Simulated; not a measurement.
# Tl2I2Br2, r2SCAN: a self-consistent calculation at fixed positions

Program: an electronic-structure code (development build), plane waves with its own PAW datasets. The cell is a known structure type with other elements put in, then strained and with its atoms displaced. It was generated, and needn't be a real material.

## Input

Lengths are in Å, energies in eV and positions fractional. Keys for the starting density, mixing and convergence are left out.

```yaml
crystal:
  lattice:
    - [4.468621, -0.006854, -0.005967]
    - [-0.006113, 3.999324, -0.006435]
    - [-0.012745, -0.015412, 9.531208]
  atoms:
    - { symbol: Tl, position: [0.01448, 0.563329, 0.135771] }
    - { symbol: Tl, position: [0.511042, 0.018107, 0.876259] }
    - { symbol: I, position: [0.976466, 0.013814, 0.981843] }
    - { symbol: I, position: [0.483803, 0.507687, 0.017305] }
    - { symbol: Br, position: [0.9918, 0.990453, 0.307804] }
    - { symbol: Br, position: [0.564794, 0.529791, 0.65933] }
kpoints:
  mp_grid: { grid: [4, 5, 2], shift: [0.5, 0.5, 0.5] }
magnetization:
  spin_polarized: false
scf:
  occupations: { method: fermi_dirac, width: 0.0191 }
  lower_state_search: "off"
hamiltonian:
  pseudopotentials: { kind: paw }
  xc: r2scan
basis:
  ecutwfc: 500
```

## Result

- Free energy: -43541.6270 eV per cell, -7256.9378 eV per atom (its zero depends on the PAW datasets)
- Energy extrapolated to zero smearing: -43541.6244 eV per cell
- Valence electrons: 74
- k-points at the start of the run: 20
- Spin: not polarised

Electrons near each atom are the smooth valence density's integral over a sphere (radii in Å: Tl 1.40, I 1.40, Br 1.40). The spheres may overlap, only waves up to 11 Å⁻¹ are summed, and the values aren't ionic charges.

| Atom | Electrons |
|---|---|
| Tl 1 | 12.19 |
| Tl 2 | 12.17 |
| I 3 | 16.06 |
| I 4 | 15.99 |
| Br 5 | 6.26 |
| Br 6 | 6.06 |

Long-wave Fourier components of the smooth valence density, as its integral over the cell times exp(-iG·r), in electrons:

| h k l | d, Å | Re | Im |
|---|---|---|---|
| 0 0 1 | 9.531 | 42.3 | -1.05 |
| 0 0 2 | 4.766 | 19.4 | -1.12 |
| 1 0 0 | 4.469 | 0.27 | 2.53 |
| 1 0 -1 | 4.050 | 2.67 | 17.0 |
| 1 0 1 | 4.042 | -2.53 | -18.0 |
| 0 1 0 | 3.999 | 0.67 | 2.99 |
| 0 1 -1 | 3.692 | -1.31 | -6.69 |
| 0 1 1 | 3.684 | 4.35 | 7.67 |
| 1 0 -2 | 3.264 | -1.69 | 5.19 |
| 1 0 2 | 3.255 | -3.11 | -5.41 |
| 0 0 3 | 3.177 | 15.0 | 3.31 |
| 0 1 -2 | 3.068 | -4.20 | -23.8 |
| 0 1 2 | 3.059 | 4.11 | 21.5 |
| 1 -1 0 | 2.985 | 12.0 | 0.81 |

This state isn't known to be the ground state.
